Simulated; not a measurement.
# KZn4As3, r2SCAN: a self-consistent calculation at fixed positions

Program: an electronic-structure code (development build), plane waves with its own PAW datasets. The cell is a known structure type with other elements put in, at an estimated volume. It was generated, and needn't be a real material.

## Input

Lengths are in Å, energies in eV and positions fractional. Keys for the starting density, mixing and convergence are left out.

```yaml
crystal:
  lattice:
    - [4.163465, 0.0, 0.0]
    - [-2.081732, 3.605667, 0.0]
    - [0.0, -2.403775, 11.727223]
  atoms:
    - { symbol: K, position: [0.5, 0.0, 0.5] }
    - { symbol: Zn, position: [0.30324, 0.60648, 0.90972] }
    - { symbol: Zn, position: [0.69676, 0.39352, 0.09028] }
    - { symbol: Zn, position: [0.08656, 0.17312, 0.25968] }
    - { symbol: Zn, position: [0.91344, 0.82688, 0.74032] }
    - { symbol: As, position: [0.23407, 0.46814, 0.70221] }
    - { symbol: As, position: [0.76593, 0.53186, 0.29779] }
    - { symbol: As, position: [0.0, 0.0, 0.0] }
kpoints:
  mp_grid: { grid: [5, 5, 2], shift: [0.0, 0.0, 0.0] }
magnetization:
  spin_polarized: false
scf:
  occupations: { method: fermi_dirac, width: 0.1205 }
  lower_state_search: "off"
hamiltonian:
  pseudopotentials: { kind: paw }
  xc: r2scan
basis:
  ecutwfc: 500
```

## Result

- Free energy: -29441.8719 eV per cell, -3680.2340 eV per atom (its zero depends on the PAW datasets)
- Energy extrapolated to zero smearing: -29441.8622 eV per cell
- Valence electrons: 102
- k-points at the start of the run: 18
- Spin: not polarised

Electrons near each atom are the smooth valence density's integral over a sphere (radii in Å: K 1.40, Zn 1.40, As 1.40). The spheres may overlap, only waves up to 11 Å⁻¹ are summed, and the values aren't ionic charges.

| Atom | Electrons |
|---|---|
| K 1 | 7.81 |
| Zn 2 | 11.24 |
| Zn 3 | 11.24 |
| Zn 4 | 11.33 |
| Zn 5 | 11.33 |
| As 6 | 14.30 |
| As 7 | 14.30 |
| As 8 | 14.21 |

Long-wave Fourier components of the smooth valence density, as its integral over the cell times exp(-iG·r), in electrons:

| h k l | d, Å | Re | Im |
|---|---|---|---|
| 0 0 1 | 11.727 | 15.6 | 0.00 |
| 0 0 2 | 5.864 | -13.7 | 0.00 |
| 0 0 3 | 3.909 | 25.1 | 0.00 |
| 0 1 -1 | 3.587 | 17.4 | 0.00 |
| 1 -1 0 | 3.587 | 17.4 | 0.00 |
| 1 0 0 | 3.587 | 17.4 | 0.00 |
| 0 1 0 | 3.532 | -10.8 | 0.00 |
| 1 -1 1 | 3.532 | -10.8 | 0.00 |
| 1 0 -1 | 3.532 | -10.8 | 0.00 |
| 0 1 -2 | 3.336 | 30.2 | 0.00 |
| 1 -1 -1 | 3.336 | 30.2 | 0.00 |
| 1 0 1 | 3.336 | 30.2 | 0.00 |
| 0 1 1 | 3.209 | -17.9 | 0.00 |
| 1 -1 2 | 3.209 | -17.9 | 0.00 |

This state isn't known to be the ground state.
